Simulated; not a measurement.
# Sc4H7, LDA: a self-consistent calculation at fixed positions

Program: an electronic-structure code (development build), plane waves with its own PAW datasets. The cell is a crystal's, with a point defect. It was generated, and needn't be a real material.

## Input

Lengths are in Å, energies in eV and positions fractional. Keys for the starting density, mixing and convergence are left out.

```yaml
crystal:
  lattice:
    - [-2.306623, 4.751028, 2.281781]
    - [2.489265, -2.387622, 4.77042]
    - [2.398328, 2.396431, 0.049872]
  atoms:
    - { symbol: Sc, position: [0.004706, 0.986318, 0.000868] }
    - { symbol: Sc, position: [0.007818, 0.506692, 0.476207] }
    - { symbol: Sc, position: [0.499631, 0.768709, 0.73495] }
    - { symbol: Sc, position: [0.509611, 0.250759, 0.218428] }
    - { symbol: H, position: [0.14853, 0.176823, 0.432748] }
    - { symbol: H, position: [0.140398, 0.684492, 0.939661] }
    - { symbol: H, position: [0.616712, 0.931283, 0.192931] }
    - { symbol: H, position: [0.61765, 0.458154, 0.715693] }
    - { symbol: H, position: [0.350907, 0.055505, 0.864408] }
    - { symbol: H, position: [0.873095, 0.314616, 0.056407] }
    - { symbol: H, position: [0.85929, 0.795245, 0.558264] }
kpoints:
  mp_grid: { grid: [4, 3, 6], shift: [0.5, 0.5, 0.0] }
magnetization:
  spin_polarized: false
scf:
  occupations: { method: cold, width: 0.0356 }
  lower_state_search: "off"
hamiltonian:
  pseudopotentials: { kind: paw }
  xc: lda
basis:
  ecutwfc: 420
```

## Result

- Free energy: -8472.7484 eV per cell, -770.2499 eV per atom (its zero depends on the PAW datasets)
- Energy extrapolated to zero smearing: -8472.7480 eV per cell
- Valence electrons: 51
- k-points at the start of the run: 36
- Spin: not polarised

Electrons near each atom are the smooth valence density's integral over a sphere (radii in Å: Sc 1.40, H 0.66). The spheres may overlap, only waves up to 11 Å⁻¹ are summed, and the values aren't ionic charges.

| Atom | Electrons |
|---|---|
| Sc 1 | 9.73 |
| Sc 2 | 9.67 |
| Sc 3 | 9.77 |
| Sc 4 | 9.72 |
| H 5 | 0.68 |
| H 6 | 0.71 |
| H 7 | 0.70 |
| H 8 | 0.68 |
| H 9 | 0.71 |
| H 10 | 0.69 |
| H 11 | 0.70 |

Long-wave Fourier components of the smooth valence density, as its integral over the cell times exp(-iG·r), in electrons:

| h k l | d, Å | Re | Im |
|---|---|---|---|
| 0 1 0 | 5.766 | 1.74 | 1.02 |
| 1 0 0 | 5.367 | 0.41 | 0.21 |
| 1 -1 0 | 4.391 | -1.60 | -1.81 |
| 1 1 0 | 3.587 | -1.16 | 0.43 |
| 1 0 1 | 3.248 | -0.18 | -1.68 |
| 0 0 1 | 3.216 | 1.38 | -0.40 |
| 0 1 1 | 2.917 | -0.45 | -0.79 |
| 0 2 0 | 2.883 | -0.31 | 2.25 |
| 1 -1 1 | 2.872 | -0.71 | -1.57 |
| 1 1 1 | 2.789 | 23.9 | 1.97 |
| 1 -2 0 | 2.783 | 23.4 | 0.71 |
| 0 1 -1 | 2.712 | 22.7 | -2.24 |
| 2 0 0 | 2.683 | 22.1 | -2.18 |
| 2 -1 0 | 2.644 | 0.72 | -0.05 |

This state isn't known to be the ground state.
